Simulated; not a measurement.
# Gd2S4, PBE: a self-consistent calculation at fixed positions

Program: an electronic-structure code (development build), plane waves with its own PAW datasets. The cell is strained, with displaced atoms. It was generated, and needn't be a real material.

## Input

Lengths are in Å, energies in eV and positions fractional. Keys for the starting density, mixing and convergence are left out.

```yaml
crystal:
  lattice:
    - [-0.024376, 3.87568, 3.937542]
    - [3.900143, -0.013475, 3.926641]
    - [3.909465, 3.874101, -0.022797]
  atoms:
    - { symbol: Gd, position: [0.970628, 0.055694, 0.981395] }
    - { symbol: Gd, position: [0.234893, 0.272536, 0.224036] }
    - { symbol: S, position: [0.631546, 0.653444, 0.622141] }
    - { symbol: S, position: [0.113905, 0.64019, 0.621996] }
    - { symbol: S, position: [0.640108, 0.623998, 0.102645] }
    - { symbol: S, position: [0.639606, 0.106448, 0.63895] }
kpoints:
  mp_grid: { grid: [4, 4, 4], shift: [0.0, 0.0, 0.0] }
magnetization:
  spin_polarized: false
scf:
  occupations: { method: fermi_dirac }
  lower_state_search: "off"
hamiltonian:
  pseudopotentials: { kind: paw }
  xc: pbe
basis:
  ecutwfc: 420
```

## Result

- Free energy: -22261.0543 eV per cell, -3710.1757 eV per atom (its zero depends on the PAW datasets)
- Energy extrapolated to zero smearing: -22260.2406 eV per cell
- Valence electrons: 60
- k-points at the start of the run: 36
- Spin: not polarised

Electrons near each atom are the smooth valence density's integral over a sphere (radii in Å: Gd 1.40, S 1.32). The spheres may overlap, only waves up to 11 Å⁻¹ are summed, and the values aren't ionic charges.

| Atom | Electrons |
|---|---|
| Gd 1 | 15.87 |
| Gd 2 | 15.84 |
| S 3 | 5.21 |
| S 4 | 5.21 |
| S 5 | 5.23 |
| S 6 | 5.22 |

Long-wave Fourier components of the smooth valence density, as its integral over the cell times exp(-iG·r), in electrons:

| h k l | d, Å | Re | Im |
|---|---|---|---|
| 1 0 0 | 4.533 | 9.76 | -4.33 |
| 0 0 1 | 4.531 | 10.5 | -5.43 |
| 0 1 0 | 4.517 | 6.13 | -11.3 |
| 1 1 1 | 4.496 | 6.60 | 6.45 |
| 1 1 0 | 3.943 | -1.23 | -1.43 |
| 0 1 1 | 3.917 | -1.81 | -3.24 |
| 1 0 1 | 3.882 | -1.32 | 0.59 |
| 1 0 -1 | 2.791 | 19.7 | 0.29 |
| 0 1 -1 | 2.771 | 18.1 | -8.30 |
| 1 2 1 | 2.767 | 18.9 | -3.42 |
| 1 -1 0 | 2.763 | 17.9 | 7.52 |
| 2 1 1 | 2.762 | 19.2 | 3.39 |
| 1 1 2 | 2.752 | 19.0 | 3.06 |
| 1 1 -1 | 2.380 | 8.67 | -12.8 |

This state isn't known to be the ground state.
